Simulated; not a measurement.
# HgAs2O6, PBEsol: a self-consistent calculation at fixed positions

Program: an electronic-structure code (development build), plane waves with its own PAW datasets. The cell is a crystal's, with a point defect. It was generated, and needn't be a real material. It carries a charge of -1 e.

## Input

Lengths are in Å, energies in eV and positions fractional. Keys for the starting density, mixing and convergence are left out.

```yaml
crystal:
  lattice:
    - [4.9119, -0.010392, -0.038445]
    - [-2.464949, 4.162101, 0.033762]
    - [-0.039516, 0.017257, 5.028163]
  atoms:
    - { symbol: Hg, position: [0.002534, 0.993299, 0.997217] }
    - { symbol: As, position: [0.33534, 0.660799, 0.501443] }
    - { symbol: O, position: [0.662582, 0.325604, 0.502136] }
    - { symbol: As, position: [0.378506, 0.999033, 0.295976] }
    - { symbol: O, position: [0.003799, 0.380983, 0.298602] }
    - { symbol: O, position: [0.628391, 0.626715, 0.293363] }
    - { symbol: O, position: [0.001769, 0.622209, 0.707321] }
    - { symbol: O, position: [0.629401, 0.000216, 0.695878] }
    - { symbol: O, position: [0.380586, 0.380117, 0.702716] }
kpoints:
  mp_grid: { grid: [4, 4, 4], shift: [0.0, 0.5, 0.0] }
magnetization:
  spin_polarized: false
scf:
  occupations: { method: fermi_dirac }
  lower_state_search: "off"
hamiltonian:
  pseudopotentials: { kind: paw }
  xc: pbesol
total_charge: -1
basis:
  ecutwfc: 420
```

## Result

- Free energy: -26626.7356 eV per cell, -2958.5262 eV per atom (its zero depends on the PAW datasets)
- Energy extrapolated to zero smearing: -26626.6608 eV per cell
- Valence electrons: 87
- k-points at the start of the run: 32
- Spin: not polarised

Electrons near each atom are the smooth valence density's integral over a sphere (radii in Å: Hg 1.40, As 1.40, O 0.95). The spheres may overlap, only waves up to 11 Å⁻¹ are summed, and the values aren't ionic charges.

| Atom | Electrons |
|---|---|
| Hg 1 | 18.70 |
| As 2 | 17.13 |
| O 3 | 5.50 |
| As 4 | 15.58 |
| O 5 | 5.65 |
| O 6 | 5.62 |
| O 7 | 5.61 |
| O 8 | 5.65 |
| O 9 | 5.64 |

Long-wave Fourier components of the smooth valence density, as the integral over the cell of the density times exp(-iG·r), in electrons:

| h k l | d, Å | Re | Im |
|---|---|---|---|
| 0 0 1 | 5.028 | -12.6 | -6.53 |
| 1 -1 0 | 4.236 | -1.92 | 0.84 |
| 1 0 0 | 4.221 | -2.27 | -10.7 |
| 0 1 0 | 4.157 | 9.02 | 6.58 |
| 1 -1 -1 | 3.267 | 26.8 | -9.86 |
| 1 0 -1 | 3.249 | 27.2 | 1.62 |
| 1 0 1 | 3.217 | 19.1 | 10.2 |
| 0 1 1 | 3.215 | 19.9 | -9.97 |
| 1 -1 1 | 3.213 | 18.7 | -1.18 |
| 0 1 -1 | 3.193 | 19.4 | 1.32 |
| 0 0 2 | 2.514 | -0.38 | 2.63 |
| 2 -1 0 | 2.456 | 11.9 | 3.98 |
| 1 -2 0 | 2.418 | 8.18 | -5.05 |
| 1 1 0 | 2.409 | 8.10 | -2.57 |

This state isn't known to be the ground state.
